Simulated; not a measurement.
# Pt8Pu2, PBE: a self-consistent calculation at fixed positions

Program: an electronic-structure code (development build), plane waves with its own PAW datasets. The cell matches entry 1540220 of the Crystallography Open Database, at 1.046 times its volume per atom.

## Input

Lengths are in Å, energies in eV and positions fractional. Keys for the starting density, mixing and convergence are left out.

```yaml
crystal:
  lattice:
    - [5.33768818, 0.0, 0.0]
    - [0.0, 8.89174795, 0.0]
    - [0.0, 0.0, -4.63215503]
  atoms:
    - { symbol: Pt, position: [0.25, 0.25, 0.5] }
    - { symbol: Pt, position: [0.75, 0.75, 0.5] }
    - { symbol: Pt, position: [0.25, 0.75, 0.5] }
    - { symbol: Pt, position: [0.75, 0.25, 0.5] }
    - { symbol: Pu, position: [0.0, 0.0, 0.0], spin: 5.0 }
    - { symbol: Pu, position: [0.5, 0.5, 0.0], spin: 5.0 }
    - { symbol: Pt, position: [0.0, 0.333, 0.0] }
    - { symbol: Pt, position: [0.5, 0.833, 0.0] }
    - { symbol: Pt, position: [0.0, 0.667, 0.0] }
    - { symbol: Pt, position: [0.5, 0.167, 0.0] }
kpoints:
  mp_grid: { grid: [4, 2, 4], shift: [0.5, 0.0, 0.5] }
magnetization:
  spin_polarized: true
scf:
  occupations: { method: fermi_dirac, width: 0.0206 }
hamiltonian:
  pseudopotentials: { kind: paw }
  xc: pbe
basis:
  ecutwfc: 420
```

## Result

- Free energy: -130330.9285 eV per cell, -13033.0929 eV per atom (its zero depends on the PAW datasets)
- Energy extrapolated to zero smearing: -130330.9142 eV per cell
- Valence electrons: 176
- k-points at the start of the run: 16 (the crystal's symmetry wasn't imposed)
- Spin: collinear
- Total spin moment of the cell: about 9.3 μB

Electrons near each atom are the smooth valence density's integral over a sphere (radii in Å: Pt 1.40, Pu 1.40). The spheres may overlap, only waves up to 11 Å⁻¹ are summed, and the values aren't ionic charges. The spin moments are the program's own, from other spheres that don't overlap.

| Atom | Electrons | Spin moment, μB |
|---|---|---|
| Pt 1 | 16.91 | -0.08 |
| Pt 2 | 16.91 | -0.08 |
| Pt 3 | 16.91 | -0.08 |
| Pt 4 | 16.91 | -0.08 |
| Pu 5 | 13.17 | 4.76 |
| Pu 6 | 13.17 | 4.76 |
| Pt 7 | 16.94 | -0.16 |
| Pt 8 | 16.94 | -0.16 |
| Pt 9 | 16.94 | -0.16 |
| Pt 10 | 16.94 | -0.16 |

Long-wave Fourier components of the smooth valence density, as the integral over the cell of the density times exp(-iG·r), in electrons:

| h k l | d, Å | Re | Im |
|---|---|---|---|
| 0 0 1 | 4.632 | 22.3 | 0.00 |
| 1 1 0 | 4.576 | -6.57 | 0.00 |
| 1 -1 0 | 4.576 | -6.57 | 0.00 |
| 0 2 0 | 4.446 | -63.2 | 0.00 |
| 1 1 1 | 3.256 | -6.60 | 0.00 |
| 1 1 -1 | 3.256 | -6.59 | 0.00 |
| 1 -1 1 | 3.256 | -6.59 | 0.00 |
| 1 -1 -1 | 3.256 | -6.60 | 0.00 |
| 0 2 1 | 3.208 | 38.8 | 0.00 |
| 0 2 -1 | 3.208 | 38.7 | 0.00 |
| 2 0 0 | 2.669 | 12.4 | 0.00 |
| 1 3 0 | 2.591 | 48.6 | 0.00 |
| 1 -3 0 | 2.591 | 48.6 | 0.00 |
| 0 0 2 | 2.316 | 74.7 | 0.00 |

This state isn't known to be the ground state. An open f shell has many self-consistent states, and a run often ends in a higher one.
